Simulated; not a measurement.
# BC2OH7, a composed functional: a self-consistent calculation at fixed positions

Program: an electronic-structure code (development build), plane waves with its own PAW datasets. The system is an isolated atom, molecule or cluster in a periodic box.

## Input

Lengths are in Å, energies in eV and positions fractional. Keys for the starting density, mixing and convergence are left out.

```yaml
crystal:
  lattice:
    - [13.198144, 0.0, 0.0]
    - [0.0, 15.059119, 0.0]
    - [0.0, 0.0, 13.051852]
  atoms:
    - { symbol: B, position: [0.454625766, 0.477863837, 0.549596787] }
    - { symbol: C, position: [0.463648058, 0.575350838, 0.516179182] }
    - { symbol: C, position: [0.554906502, 0.409649994, 0.513951855] }
    - { symbol: O, position: [0.428553294, 0.580513361, 0.417782563] }
    - { symbol: H, position: [0.400422064, 0.438175395, 0.595089799] }
    - { symbol: H, position: [0.538372702, 0.597957342, 0.52495037] }
    - { symbol: H, position: [0.420105601, 0.614593611, 0.575098127] }
    - { symbol: H, position: [0.592251695, 0.387485793, 0.574134258] }
    - { symbol: H, position: [0.521418284, 0.350938732, 0.470406056] }
    - { symbol: H, position: [0.599577936, 0.443926504, 0.454964636] }
    - { symbol: H, position: [0.424747847, 0.649061268, 0.404910201] }
kpoints:
  mp_grid: { grid: [1, 1, 1], shift: [0.0, 0.0, 0.0] }
magnetization:
  spin_polarized: false
scf:
  occupations: { method: fermi_dirac }
  lower_state_search: "off"
hamiltonian:
  pseudopotentials: { kind: paw }
  xc: { exchange: r2scan, correlation: pbe }
basis:
  ecutwfc: 500
```

## Result

- Free energy: -1339.6090 eV per cell, -121.7826 eV per atom (its zero depends on the PAW datasets)
- Energy extrapolated to zero smearing: -1339.6090 eV per cell
- Valence electrons: 24
- k-points at the start of the run: 1
- Spin: not polarised

Electrons near each atom are the smooth valence density's integral over a sphere (radii in Å: B 1.15, C 1.06, O 0.95, H 0.66). The spheres may overlap, only waves up to 11 Å⁻¹ are summed, and the values aren't ionic charges.

| Atom | Electrons |
|---|---|
| B 1 | 3.37 |
| C 2 | 4.98 |
| C 3 | 4.55 |
| O 4 | 5.98 |
| H 5 | 0.88 |
| H 6 | 0.95 |
| H 7 | 0.86 |
| H 8 | 1.01 |
| H 9 | 0.82 |
| H 10 | 0.87 |
| H 11 | 0.88 |

Long-wave Fourier components of the smooth valence density, as its integral over the cell times exp(-iG·r), in electrons:

| h k l | d, Å | Re | Im |
|---|---|---|---|
| 0 1 0 | 15.059 | -20.2 | 1.90 |
| 1 0 0 | 13.198 | -21.5 | -2.95 |
| 0 0 1 | 13.052 | -21.8 | -0.76 |
| 1 1 0 | 9.926 | 21.3 | 0.89 |
| 1 -1 0 | 9.926 | 15.0 | 4.40 |
| 0 1 1 | 9.863 | 20.2 | -0.94 |
| 0 1 -1 | 9.863 | 16.6 | -2.01 |
| 1 0 1 | 9.280 | 18.8 | 3.03 |
| 1 0 -1 | 9.280 | 20.5 | 1.69 |
| 1 1 1 | 7.901 | -20.3 | -1.86 |
| 1 1 -1 | 7.901 | -18.4 | 0.36 |
| 1 -1 1 | 7.901 | -11.5 | -3.33 |
| 1 -1 -1 | 7.901 | -15.9 | -3.69 |
| 0 2 0 | 7.530 | 10.8 | -3.30 |

This state isn't known to be the ground state.
